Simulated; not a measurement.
# FeO3La, ωPBEh: a self-consistent calculation at fixed positions

Program: an electronic-structure code (development build), plane waves with its own PAW datasets. The cell is strained, with displaced atoms. It was generated, and needn't be a real material.

## Input

Lengths are in Å, energies in eV and positions fractional. Keys for the starting density, mixing and convergence are left out.

```yaml
crystal:
  lattice:
    - [3.913164, 0.008263, -0.012802]
    - [0.008263, 3.869512, 0.008469]
    - [-0.012802, 0.008469, 3.866118]
  atoms:
    - { symbol: Fe, position: [0.515549, 0.481564, 0.50888], spin: 4.0 }
    - { symbol: O, position: [0.518015, 0.509393, 0.98611] }
    - { symbol: O, position: [0.007761, 0.496817, 0.495074] }
    - { symbol: O, position: [0.522031, 0.973322, 0.508882] }
    - { symbol: La, position: [0.019498, 0.994139, 0.985692] }
kpoints:
  mp_grid: { grid: [5, 5, 5], shift: [0, 0, 0] }
magnetization:
  spin_polarized: true
scf:
  occupations: { method: fermi_dirac, width: 0.0374 }
hamiltonian:
  pseudopotentials: { kind: paw }
  xc: wpbeh
basis:
  ecutwfc: 420
```

## Result

- Free energy: -12437.3559 eV per cell, -2487.4712 eV per atom (its zero depends on the PAW datasets)
- Energy extrapolated to zero smearing: -12437.3559 eV per cell
- Valence electrons: 45
- k-points at the start of the run: 63
- Spin: collinear
- Total spin moment of the cell: about 5.0 μB

Electrons near each atom are the smooth valence density's integral over a sphere (radii in Å: Fe 1.40, O 0.95, La 1.40). The spheres may overlap, only waves up to 11 Å⁻¹ are summed, and the values aren't ionic charges. The spin moments are the program's own, from other spheres that don't overlap.

| Atom | Electrons | Spin moment, μB |
|---|---|---|
| Fe 1 | 16.53 | 3.91 |
| O 2 | 5.80 | 0.22 |
| O 3 | 5.79 | 0.21 |
| O 4 | 5.80 | 0.21 |
| La 5 | 8.02 | -0.01 |

Long-wave Fourier components of the smooth valence density, as its integral over the cell times exp(-iG·r), in electrons:

| h k l | d, Å | Re | Im |
|---|---|---|---|
| 1 0 0 | 3.913 | -12.0 | 1.58 |
| 0 1 0 | 3.869 | -12.1 | -0.18 |
| 0 0 1 | 3.866 | -12.1 | 1.80 |
| 1 0 -1 | 2.759 | 9.72 | -0.31 |
| 1 1 0 | 2.757 | 9.64 | -0.84 |
| 1 -1 0 | 2.746 | 9.59 | -1.43 |
| 1 0 1 | 2.741 | 9.45 | -2.38 |
| 0 1 1 | 2.741 | 9.63 | 0.68 |
| 0 1 -1 | 2.729 | 9.60 | 1.26 |
| 1 -1 -1 | 2.247 | 3.44 | -0.81 |
| 1 1 -1 | 2.247 | 3.40 | -1.88 |
| 1 1 1 | 2.243 | 3.52 | -0.03 |
| 1 -1 1 | 2.230 | 3.56 | 1.04 |
| 2 0 0 | 1.956 | 17.9 | -3.65 |

This state isn't known to be the ground state. A hybrid can settle in a wrong state on a partly filled d or f shell, so these values are doubtful.
